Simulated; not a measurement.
# Cu4Bi4Ba4, PBE: a self-consistent calculation at fixed positions

Program: an electronic-structure code (development build), plane waves with its own PAW datasets. The cell is a stack of two films. It was generated, and needn't be a real material.

## Input

Lengths are in Å, energies in eV and positions fractional. Keys for the starting density, mixing and convergence are left out.

```yaml
crystal:
  lattice:
    - [4.63925, -0.025366, -0.021473]
    - [-2.341592, 4.002929, -0.038843]
    - [-0.09047, -0.241207, 19.752176]
  atoms:
    - { symbol: Cu, position: [0.785545, 0.612255, 0.294805] }
    - { symbol: Cu, position: [0.113023, 0.265603, 0.060299] }
    - { symbol: Bi, position: [0.783746, 0.61315, 0.060085] }
    - { symbol: Bi, position: [0.117935, 0.274367, 0.29682] }
    - { symbol: Ba, position: [0.459247, 0.939049, 0.413863] }
    - { symbol: Ba, position: [0.455363, 0.944171, 0.178571] }
    - { symbol: Cu, position: [0.753055, 0.28621, 0.679566] }
    - { symbol: Cu, position: [0.073726, 0.938385, 0.918487] }
    - { symbol: Bi, position: [0.760235, 0.289833, 0.919168] }
    - { symbol: Bi, position: [0.102467, 0.958119, 0.679652] }
    - { symbol: Ba, position: [0.40932, 0.605735, 0.797381] }
    - { symbol: Ba, position: [0.412194, 0.603117, 0.559037] }
kpoints:
  mp_grid: { grid: [5, 5, 1], shift: [0.0, 0.0, 0.0] }
magnetization:
  spin_polarized: false
scf:
  occupations: { method: fermi_dirac }
  lower_state_search: "off"
hamiltonian:
  pseudopotentials: { kind: paw }
  xc: pbe
basis:
  ecutwfc: 420
```

## Result

- Free energy: -99888.0158 eV per cell, -8324.0013 eV per atom (its zero depends on the PAW datasets)
- Energy extrapolated to zero smearing: -99887.8683 eV per cell
- Valence electrons: 176
- k-points at the start of the run: 13
- Spin: not polarised

Electrons near each atom are the smooth valence density's integral over a sphere (radii in Å: Cu 1.40, Bi 1.40, Ba 1.40). The spheres may overlap, only waves up to 11 Å⁻¹ are summed, and the values aren't ionic charges.

| Atom | Electrons |
|---|---|
| Cu 1 | 18.46 |
| Cu 2 | 18.43 |
| Bi 3 | 12.99 |
| Bi 4 | 13.07 |
| Ba 5 | 7.40 |
| Ba 6 | 7.38 |
| Cu 7 | 18.46 |
| Cu 8 | 18.43 |
| Bi 9 | 12.97 |
| Bi 10 | 13.07 |
| Ba 11 | 7.38 |
| Ba 12 | 7.40 |

Long-wave Fourier components of the smooth valence density, as the integral over the cell of the density times exp(-iG·r), in electrons:

| h k l | d, Å | Re | Im |
|---|---|---|---|
| 0 0 1 | 19.747 | 26.4 | 1.20 |
| 0 0 2 | 9.873 | -9.47 | -2.24 |
| 0 0 3 | 6.582 | 51.1 | 11.6 |
| 0 0 4 | 4.937 | -7.38 | -1.87 |
| 1 -1 0 | 4.030 | 11.9 | -16.3 |
| 1 0 0 | 3.991 | 30.6 | 13.0 |
| 0 1 0 | 3.989 | -2.98 | -15.9 |
| 1 -1 1 | 3.952 | 22.4 | -21.7 |
| 0 0 5 | 3.949 | -62.2 | -23.4 |
| 1 -1 -1 | 3.945 | 7.49 | 11.4 |
| 0 1 -1 | 3.929 | -4.78 | -25.5 |
| 1 0 -1 | 3.928 | 24.9 | -3.09 |
| 1 0 1 | 3.897 | 23.8 | -2.46 |
| 0 1 1 | 3.892 | 13.1 | 7.18 |

This state isn't known to be the ground state.
